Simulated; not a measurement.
# Sb4Ag4Mg4, PBE: a self-consistent calculation at fixed positions

Program: an electronic-structure code (development build), plane waves with its own PAW datasets. The cell is strained, with displaced atoms. It was generated, and needn't be a real material.

## Input

Lengths are in Å, energies in eV and positions fractional. Keys for the starting density, mixing and convergence are left out.

```yaml
crystal:
  lattice:
    - [4.346152, 0.003421, -6.571946]
    - [0.040753, 4.429244, 0.02395]
    - [4.764717, 0.078085, 6.840469]
  atoms:
    - { symbol: Sb, position: [0.22548, 0.301032, 0.959934] }
    - { symbol: Sb, position: [0.76733, 0.270437, 0.529872] }
    - { symbol: Sb, position: [0.245934, 0.727091, 0.521351] }
    - { symbol: Sb, position: [0.720072, 0.743231, 0.021767] }
    - { symbol: Ag, position: [0.356045, 0.237683, 0.358567] }
    - { symbol: Ag, position: [0.87451, 0.239406, 0.880051] }
    - { symbol: Ag, position: [0.167483, 0.743443, 0.13369] }
    - { symbol: Ag, position: [0.61237, 0.748772, 0.638525] }
    - { symbol: Mg, position: [0.4646, 0.326696, 0.794339] }
    - { symbol: Mg, position: [0.941365, 0.244238, 0.273613] }
    - { symbol: Mg, position: [0.027233, 0.768554, 0.697021] }
    - { symbol: Mg, position: [0.561879, 0.75388, 0.230872] }
kpoints:
  mp_grid: { grid: [3, 4, 3], shift: [0.0, 0.0, 0.5] }
magnetization:
  spin_polarized: false
scf:
  occupations: { method: fermi_dirac }
  lower_state_search: "off"
hamiltonian:
  pseudopotentials: { kind: paw }
  xc: pbe
basis:
  ecutwfc: 420
```

## Result

- Free energy: -63996.3513 eV per cell, -5333.0293 eV per atom (its zero depends on the PAW datasets)
- Energy extrapolated to zero smearing: -63996.3255 eV per cell
- Valence electrons: 176
- k-points at the start of the run: 19
- Spin: not polarised

Electrons near each atom are the smooth valence density's integral over a sphere (radii in Å: Sb 1.40, Ag 1.40, Mg 1.40). The spheres may overlap, only waves up to 11 Å⁻¹ are summed, and the values aren't ionic charges.

| Atom | Electrons |
|---|---|
| Sb 1 | 13.27 |
| Sb 2 | 13.23 |
| Sb 3 | 13.23 |
| Sb 4 | 13.25 |
| Ag 5 | 18.05 |
| Ag 6 | 18.17 |
| Ag 7 | 18.10 |
| Ag 8 | 18.16 |
| Mg 9 | 8.91 |
| Mg 10 | 8.74 |
| Mg 11 | 8.91 |
| Mg 12 | 8.90 |

Long-wave Fourier components of the smooth valence density, as the integral over the cell of the density times exp(-iG·r), in electrons:

| h k l | d, Å | Re | Im |
|---|---|---|---|
| 0 0 1 | 7.746 | 1.24 | 3.94 |
| 1 0 0 | 7.322 | -1.63 | -2.21 |
| 1 0 -1 | 6.697 | 44.5 | -0.72 |
| 1 0 1 | 4.548 | -4.04 | 1.65 |
| 0 1 0 | 4.428 | -8.15 | 1.54 |
| 1 0 -2 | 4.107 | -1.78 | -0.94 |
| 2 0 -1 | 3.915 | -5.57 | -13.8 |
| 0 1 1 | 3.880 | -0.24 | -6.95 |
| 0 0 2 | 3.873 | 6.01 | -4.85 |
| 0 1 -1 | 3.810 | -4.70 | 1.45 |
| 1 1 0 | 3.804 | 5.97 | -5.55 |
| 1 -1 0 | 3.775 | 1.35 | 13.7 |
| 1 -1 -1 | 3.711 | 15.8 | 4.64 |
| 1 1 -1 | 3.677 | -9.60 | -6.64 |

This state isn't known to be the ground state.
